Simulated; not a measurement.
# As4Si2Zn2, r2SCAN: a self-consistent calculation at fixed positions

Program: an electronic-structure code (development build), plane waves with its own PAW datasets. The cell is a known structure type with other elements put in, then strained and with its atoms displaced. It was generated, and needn't be a real material.

## Input

Lengths are in Å, energies in eV and positions fractional. Keys for the starting density, mixing and convergence are left out.

```yaml
crystal:
  lattice:
    - [-0.193224, 5.346928, 0.027287]
    - [5.507956, -0.193224, 0.04588]
    - [2.612255, 2.550022, -5.580849]
  atoms:
    - { symbol: As, position: [0.383348, 0.398316, 0.742806] }
    - { symbol: As, position: [0.622974, 0.131839, 0.22534] }
    - { symbol: As, position: [0.864298, 0.844548, 0.758017] }
    - { symbol: As, position: [0.140631, 0.586702, 0.269024] }
    - { symbol: Si, position: [0.496959, 0.496437, 0.998827] }
    - { symbol: Si, position: [0.256122, 0.76137, 0.512762] }
    - { symbol: Zn, position: [0.980444, 0.019023, 0.001353] }
    - { symbol: Zn, position: [0.731354, 0.242474, 0.521221] }
kpoints:
  mp_grid: { grid: [4, 4, 3], shift: [0.0, 0.0, 0.5] }
magnetization:
  spin_polarized: false
scf:
  occupations: { method: gaussian, width: 0.2205 }
  lower_state_search: "off"
hamiltonian:
  pseudopotentials: { kind: paw }
  xc: r2scan
basis:
  ecutwfc: 500
```

## Result

- Free energy: -27388.9961 eV per cell, -3423.6245 eV per atom (its zero depends on the PAW datasets)
- Energy extrapolated to zero smearing: -27388.9961 eV per cell
- Valence electrons: 92
- k-points at the start of the run: 26
- Spin: not polarised

Electrons near each atom are the smooth valence density's integral over a sphere (radii in Å: As 1.40, Si 1.40, Zn 1.40). The spheres may overlap, only waves up to 11 Å⁻¹ are summed, and the values aren't ionic charges.

| Atom | Electrons |
|---|---|
| As 1 | 14.47 |
| As 2 | 14.45 |
| As 3 | 14.44 |
| As 4 | 14.30 |
| Si 5 | 3.77 |
| Si 6 | 3.49 |
| Zn 7 | 11.47 |
| Zn 8 | 11.47 |

Long-wave Fourier components of the smooth valence density, as the integral over the cell of the density times exp(-iG·r), in electrons:

| h k l | d, Å | Re | Im |
|---|---|---|---|
| 0 0 1 | 5.617 | 0.64 | 1.72 |
| 0 1 0 | 4.971 | 3.08 | -8.99 |
| 0 1 1 | 4.905 | 6.13 | 4.40 |
| 1 0 0 | 4.841 | 4.44 | 9.15 |
| 1 0 1 | 4.800 | 4.37 | -3.53 |
| 1 -1 0 | 3.973 | 0.31 | 4.48 |
| 1 1 1 | 3.700 | 0.33 | 1.11 |
| 1 -1 1 | 3.250 | 22.7 | 42.4 |
| 1 -1 -1 | 3.237 | 16.0 | -38.1 |
| 0 1 -1 | 3.119 | 13.3 | 5.98 |
| 1 1 0 | 3.117 | 17.6 | 42.2 |
| 1 0 -1 | 3.081 | 9.90 | -3.32 |
| 0 1 2 | 3.071 | 5.24 | -11.7 |
| 1 1 2 | 3.063 | 21.5 | -41.5 |

This state isn't known to be the ground state.
